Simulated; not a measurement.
# Al4Sr, a composed functional: a self-consistent calculation at fixed positions

Program: an electronic-structure code (development build), plane waves with its own PAW datasets. The cell is strained, with displaced atoms. It was generated, and needn't be a real material.

## Input

Lengths are in Å, energies in eV and positions fractional. Keys for the starting density, mixing and convergence are left out.

```yaml
crystal:
  lattice:
    - [-0.018704, 4.42089, 0.056328]
    - [4.534415, -0.018704, -0.042976]
    - [2.311467, 2.130825, -5.541565]
  atoms:
    - { symbol: Al, position: [0.737681, 0.224216, 0.50999] }
    - { symbol: Al, position: [0.24955, 0.741548, 0.504262] }
    - { symbol: Al, position: [0.437757, 0.439848, 0.205019] }
    - { symbol: Al, position: [0.601168, 0.588896, 0.811018] }
    - { symbol: Sr, position: [0.997944, 0.031982, 0.003448] }
kpoints:
  mp_grid: { grid: [3, 3, 2], shift: [0, 0, 0] }
magnetization:
  spin_polarized: false
scf:
  occupations: { method: fermi_dirac }
hamiltonian:
  pseudopotentials: { kind: paw }
  xc:
    exchange: hjs_pbesol
    correlation: pbesol
    exx: { coeff: 0.312, omega: 0.267 }
basis:
  ecutwfc: 420
```

## Result

The hybrid ran on the mesh above. Its free energy and density were then corrected to a 4×4×3 mesh, by adding the change that a PBEsol run showed between the two meshes.

- Free energy: -5632.9495 eV per cell, -1126.5899 eV per atom (its zero depends on the PAW datasets)
- Valence electrons: 22
- k-points at the start of the run: 10
- Spin: not polarised

Electrons near each atom are the smooth valence density's integral over a sphere (radii in Å: Al 1.40, Sr 1.40). The spheres may overlap, only waves up to 11 Å⁻¹ are summed, and the values aren't ionic charges.

| Atom | Electrons |
|---|---|
| Al 1 | 1.94 |
| Al 2 | 1.93 |
| Al 3 | 2.28 |
| Al 4 | 2.26 |
| Sr 5 | 8.07 |

Long-wave Fourier components of the smooth valence density, as its integral over the cell times exp(-iG·r), in electrons:

| h k l | d, Å | Re | Im |
|---|---|---|---|
| 0 0 1 | 5.546 | 5.13 | -0.06 |
| 0 1 1 | 4.225 | 4.21 | -1.15 |
| 0 1 0 | 4.169 | 3.94 | -1.04 |
| 1 0 0 | 4.142 | 3.89 | 0.37 |
| 1 0 1 | 4.071 | 4.39 | 0.29 |
| 1 -1 0 | 3.178 | 4.80 | 1.08 |
| 1 1 1 | 3.152 | 4.63 | -1.49 |
| 0 1 2 | 2.892 | 4.64 | -1.15 |
| 1 0 -1 | 2.872 | 4.54 | 0.12 |
| 0 1 -1 | 2.839 | 4.27 | -0.80 |
| 1 0 2 | 2.801 | 4.45 | -0.20 |
| 1 -1 -1 | 2.795 | 4.99 | 0.95 |
| 0 0 2 | 2.773 | 4.21 | -0.18 |
| 1 1 0 | 2.746 | 4.96 | -0.75 |

This state isn't known to be the ground state.
